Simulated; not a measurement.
# Rb2F8Au2, r2SCAN: a self-consistent calculation at fixed positions

Program: an electronic-structure code (development build), plane waves with its own PAW datasets. The cell is strained, with displaced atoms. It was generated, and needn't be a real material.

## Input

Lengths are in Å, energies in eV and positions fractional. Keys for the starting density, mixing and convergence are left out.

```yaml
crystal:
  lattice:
    - [-0.176066, 5.91204, 0.00466]
    - [6.060833, -0.176066, 0.118697]
    - [2.828584, 2.86352, -5.705567]
  atoms:
    - { symbol: Rb, position: [0.250938, 0.263124, 0.486673] }
    - { symbol: Rb, position: [0.742151, 0.742078, 0.519146] }
    - { symbol: F, position: [0.768905, 0.286566, 0.749813] }
    - { symbol: F, position: [0.275554, 0.484816, 0.761486] }
    - { symbol: F, position: [0.383082, 0.901543, 0.811552] }
    - { symbol: F, position: [0.972883, 0.777145, 0.797317] }
    - { symbol: F, position: [0.705986, 0.550755, 0.24197] }
    - { symbol: F, position: [0.203802, 0.746079, 0.236367] }
    - { symbol: F, position: [0.068977, 0.22669, 0.204049] }
    - { symbol: F, position: [0.543335, 0.020337, 0.238202] }
    - { symbol: Au, position: [0.478982, 0.99955, 0.040134] }
    - { symbol: Au, position: [0.023719, 0.506678, 0.972417] }
kpoints:
  mp_grid: { grid: [4, 4, 3], shift: [0.5, 0.5, 0.5] }
magnetization:
  spin_polarized: false
scf:
  occupations: { method: fermi_dirac }
  lower_state_search: "off"
hamiltonian:
  pseudopotentials: { kind: paw }
  xc: r2scan
basis:
  ecutwfc: 500
```

## Result

- Free energy: -39356.1070 eV per cell, -3279.6756 eV per atom (its zero depends on the PAW datasets)
- Energy extrapolated to zero smearing: -39356.1070 eV per cell
- Valence electrons: 112
- k-points at the start of the run: 24
- Spin: not polarised

Electrons near each atom are the smooth valence density's integral over a sphere (radii in Å: Rb 1.40, F 0.96, Au 1.40). The spheres may overlap, only waves up to 11 Å⁻¹ are summed, and the values aren't ionic charges.

| Atom | Electrons |
|---|---|
| Rb 1 | 7.50 |
| Rb 2 | 7.51 |
| F 3 | 6.68 |
| F 4 | 6.96 |
| F 5 | 6.69 |
| F 6 | 6.85 |
| F 7 | 6.68 |
| F 8 | 6.81 |
| F 9 | 6.73 |
| F 10 | 7.07 |
| Au 11 | 19.10 |
| Au 12 | 18.97 |

Long-wave Fourier components of the smooth valence density, as its integral over the cell times exp(-iG·r), in electrons:

| h k l | d, Å | Re | Im |
|---|---|---|---|
| 0 0 1 | 5.764 | 25.9 | -1.43 |
| 0 1 0 | 5.446 | -1.40 | 5.24 |
| 0 1 1 | 5.272 | 0.32 | -6.67 |
| 1 0 0 | 5.262 | 0.65 | -8.47 |
| 1 0 1 | 5.248 | 2.51 | 1.36 |
| 1 -1 0 | 4.355 | -31.0 | -1.89 |
| 1 1 1 | 4.106 | -29.5 | 6.74 |
| 1 -1 1 | 3.519 | -37.0 | -2.86 |
| 1 -1 -1 | 3.432 | -35.2 | 0.88 |
| 1 1 0 | 3.391 | -31.7 | -2.94 |
| 0 1 -1 | 3.303 | 4.50 | 10.1 |
| 1 1 2 | 3.300 | -39.6 | 4.87 |
| 1 0 -1 | 3.225 | 0.73 | -12.3 |
| 1 0 2 | 3.216 | 3.28 | 6.89 |

This state isn't known to be the ground state.
